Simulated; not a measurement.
# Si2HoCr2, PBE: a self-consistent calculation at fixed positions

Program: an electronic-structure code (development build), plane waves with its own PAW datasets. The cell is strained, with displaced atoms. It was generated, and needn't be a real material.

## Input

Lengths are in Å, energies in eV and positions fractional. Keys for the starting density, mixing and convergence are left out.

```yaml
crystal:
  lattice:
    - [-0.044575, 3.96662, 0.03781]
    - [3.866355, -0.044575, -0.049223]
    - [1.977937, 1.909521, -5.501574]
  atoms:
    - { symbol: Si, position: [0.390752, 0.37619, 0.22798] }
    - { symbol: Si, position: [0.624371, 0.629084, 0.772668] }
    - { symbol: Ho, position: [0.992244, 0.011517, 0.999268], spin: 4.0 }
    - { symbol: Cr, position: [0.745791, 0.254543, 0.511011], spin: -3.0 }
    - { symbol: Cr, position: [0.247816, 0.740983, 0.508668], spin: 3.0 }
kpoints:
  mp_grid: { grid: [5, 5, 4], shift: [0.5, 0.0, 0.0] }
magnetization:
  spin_polarized: true
scf:
  occupations: { method: fermi_dirac }
hamiltonian:
  pseudopotentials: { kind: paw }
  xc: pbe
basis:
  ecutwfc: 420
```

## Result

- Free energy: -19348.4613 eV per cell, -3869.6923 eV per atom (its zero depends on the PAW datasets)
- Energy extrapolated to zero smearing: -19348.3810 eV per cell
- Valence electrons: 57
- k-points at the start of the run: 51
- Spin: collinear
- Total spin moment of the cell: about 3.7 μB

Electrons near each atom are the smooth valence density's integral over a sphere (radii in Å: Si 1.40, Ho 1.40, Cr 1.40). The spheres may overlap, only waves up to 11 Å⁻¹ are summed, and the values aren't ionic charges. The spin moments are the program's own, from other spheres that don't overlap.

| Atom | Electrons | Spin moment, μB |
|---|---|---|
| Si 1 | 3.62 | -0.01 |
| Si 2 | 3.73 | 0.00 |
| Ho 3 | 18.88 | 3.68 |
| Cr 4 | 13.49 | -1.97 |
| Cr 5 | 13.48 | 2.00 |

Long-wave Fourier components of the smooth valence density, as its integral over the cell times exp(-iG·r), in electrons:

| h k l | d, Å | Re | Im |
|---|---|---|---|
| 0 0 1 | 5.494 | -5.78 | 1.61 |
| 1 0 0 | 3.752 | 12.6 | 0.89 |
| 1 0 1 | 3.708 | 12.6 | 0.96 |
| 0 1 1 | 3.674 | 13.5 | -1.04 |
| 0 1 0 | 3.618 | 11.9 | -1.07 |
| 1 -1 0 | 2.799 | -3.35 | 1.38 |
| 0 0 2 | 2.747 | 28.4 | -2.06 |
| 1 1 1 | 2.737 | -3.34 | 0.13 |
| 1 0 -1 | 2.716 | 13.7 | 0.52 |
| 0 1 2 | 2.692 | 12.2 | -0.69 |
| 1 0 2 | 2.666 | 13.3 | 0.66 |
| 0 1 -1 | 2.626 | 13.6 | -0.90 |
| 1 -1 -1 | 2.526 | 28.3 | 2.47 |
| 1 -1 1 | 2.464 | 27.5 | 0.54 |

This state isn't known to be the ground state. An open f shell has many self-consistent states, and a run often ends in a higher one.
